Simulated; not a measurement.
# Pr2Co2AlC, PBE: a self-consistent calculation at fixed positions

Program: an electronic-structure code (development build), plane waves with its own PAW datasets. The cell is strained, with displaced atoms. It was generated, and needn't be a real material.

## Input

Lengths are in Å, energies in eV and positions fractional. Keys for the starting density, mixing and convergence are left out.

```yaml
crystal:
  lattice:
    - [-2.206716, 3.106312, 4.585421]
    - [4.291216, 0.048139, -0.090344]
    - [2.27801, 3.206795, -4.621615]
  atoms:
    - { symbol: Pr, position: [0.146862, 0.681176, 0.800487], spin: 2.0 }
    - { symbol: Pr, position: [0.754747, 0.299926, 0.15144], spin: 2.0 }
    - { symbol: Co, position: [0.279735, 0.993719, 0.266703], spin: 3.0 }
    - { symbol: Co, position: [0.746921, 0.018098, 0.733374], spin: 3.0 }
    - { symbol: Al, position: [0.517477, 0.52849, 0.504437], spin: 0.0 }
    - { symbol: C, position: [0.999971, 0.024789, 0.964092], spin: 0.0 }
kpoints:
  mp_grid: { grid: [4, 5, 4], shift: [0.0, 0.5, 0.0] }
magnetization:
  spin_polarized: true
scf:
  occupations: { method: cold, width: 0.0123 }
hamiltonian:
  pseudopotentials: { kind: paw }
  xc: pbe
basis:
  ecutwfc: 420
```

## Result

- Free energy: -24910.2306 eV per cell, -4151.7051 eV per atom (its zero depends on the PAW datasets)
- Energy extrapolated to zero smearing: -24910.2307 eV per cell
- Valence electrons: 67
- k-points at the start of the run: 42
- Spin: collinear
- Total spin moment of the cell: about 5.0 μB

Electrons near each atom are the smooth valence density's integral over a sphere (radii in Å: Pr 1.40, Co 1.39, Al 1.40, C 1.06). The spheres may overlap, only waves up to 11 Å⁻¹ are summed, and the values aren't ionic charges. The spin moments are the program's own, from other spheres that don't overlap.

| Atom | Electrons | Spin moment, μB |
|---|---|---|
| Pr 1 | 10.44 | 2.06 |
| Pr 2 | 10.40 | 2.21 |
| Co 3 | 16.84 | -0.07 |
| Co 4 | 17.56 | 0.01 |
| Al 5 | 2.08 | 0.01 |
| C 6 | 4.39 | -0.01 |

Long-wave Fourier components of the smooth valence density, as its integral over the cell times exp(-iG·r), in electrons:

| h k l | d, Å | Re | Im |
|---|---|---|---|
| 0 0 1 | 5.215 | 6.78 | 2.11 |
| 1 0 0 | 5.162 | 4.45 | 2.37 |
| 1 0 -1 | 4.555 | 22.4 | -5.27 |
| 1 -1 -1 | 3.944 | 23.6 | -2.31 |
| 0 1 0 | 3.818 | 24.3 | -1.61 |
| 0 1 1 | 3.584 | -10.7 | -2.89 |
| 1 -1 0 | 3.511 | -14.6 | -2.64 |
| 1 0 1 | 3.156 | -11.5 | 7.99 |
| 1 -1 -2 | 2.875 | 8.46 | -0.90 |
| 2 -1 -1 | 2.820 | 5.07 | 3.32 |
| 1 1 0 | 2.762 | 8.85 | 2.33 |
| 1 0 -2 | 2.748 | -10.3 | -0.76 |
| 0 1 -1 | 2.743 | 4.55 | -1.29 |
| 2 0 -1 | 2.725 | -8.50 | -4.03 |

This state isn't known to be the ground state. An open f shell has many self-consistent states, and a run often ends in a higher one.
